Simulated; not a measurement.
# LaHg2O4I, LDA: a self-consistent calculation at fixed positions

Program: an electronic-structure code (development build), plane waves with its own PAW datasets. The cell is a known structure type with other elements put in, at an estimated volume, with no exact symmetry. It was generated, and needn't be a real material.

## Input

Lengths are in Å, energies in eV and positions fractional. Keys for the starting density, mixing and convergence are left out.

```yaml
crystal:
  lattice:
    - [3.85790118, 0.00858498, -0.0701805]
    - [0.00858498, 3.94428768, -0.06187237]
    - [-0.16937426, -0.14932141, 9.56690064]
  atoms:
    - { symbol: La, position: [0.957099, 0.975705, 0.982822] }
    - { symbol: Hg, position: [0.476426, 0.469745, 0.738407] }
    - { symbol: Hg, position: [0.510389, 0.502797, 0.268045] }
    - { symbol: O, position: [0.459869, 0.031139, 0.839707] }
    - { symbol: O, position: [0.038719, 0.466124, 0.851319] }
    - { symbol: O, position: [0.485873, 0.98238, 0.144921] }
    - { symbol: O, position: [0.99894, 0.530618, 0.147982] }
    - { symbol: I, position: [0.987584, 0.004349, 0.484213] }
kpoints:
  mp_grid: { grid: [5, 5, 2], shift: [0.5, 0.0, 0.5] }
magnetization:
  spin_polarized: false
scf:
  occupations: { method: fermi_dirac }
  lower_state_search: "off"
hamiltonian:
  pseudopotentials: { kind: paw }
  xc: lda
basis:
  ecutwfc: 420
```

## Result

- Free energy: -42694.3519 eV per cell, -5336.7940 eV per atom (its zero depends on the PAW datasets)
- Energy extrapolated to zero smearing: -42694.2336 eV per cell
- Valence electrons: 92
- k-points at the start of the run: 25
- Spin: not polarised

Electrons near each atom are the smooth valence density's integral over a sphere (radii in Å: La 1.40, Hg 1.40, O 0.95, I 1.40). The spheres may overlap, only waves up to 11 Å⁻¹ are summed, and the values aren't ionic charges.

| Atom | Electrons |
|---|---|
| La 1 | 8.39 |
| Hg 2 | 18.68 |
| Hg 3 | 18.46 |
| O 4 | 5.63 |
| O 5 | 5.62 |
| O 6 | 5.49 |
| O 7 | 5.50 |
| I 8 | 14.97 |

Long-wave Fourier components of the smooth valence density, as its integral over the cell times exp(-iG·r), in electrons:

| h k l | d, Å | Re | Im |
|---|---|---|---|
| 0 0 1 | 9.559 | 3.99 | -0.15 |
| 0 0 2 | 4.779 | -18.6 | 5.10 |
| 0 1 0 | 3.943 | -11.1 | -2.52 |
| 1 0 0 | 3.856 | -11.4 | -1.61 |
| 0 1 -1 | 3.686 | -9.43 | 1.23 |
| 1 0 -1 | 3.621 | -8.06 | -0.30 |
| 0 1 1 | 3.606 | 1.84 | 0.91 |
| 1 0 1 | 3.532 | 1.09 | -1.82 |
| 0 0 3 | 3.186 | -16.2 | -3.42 |
| 0 1 -2 | 3.089 | 36.1 | 1.24 |
| 1 0 -2 | 3.055 | 38.2 | 1.66 |
| 0 1 2 | 2.996 | 40.0 | 4.20 |
| 1 0 2 | 2.950 | 38.6 | 5.68 |
| 1 1 0 | 2.762 | 18.3 | 4.63 |

This state isn't known to be the ground state.
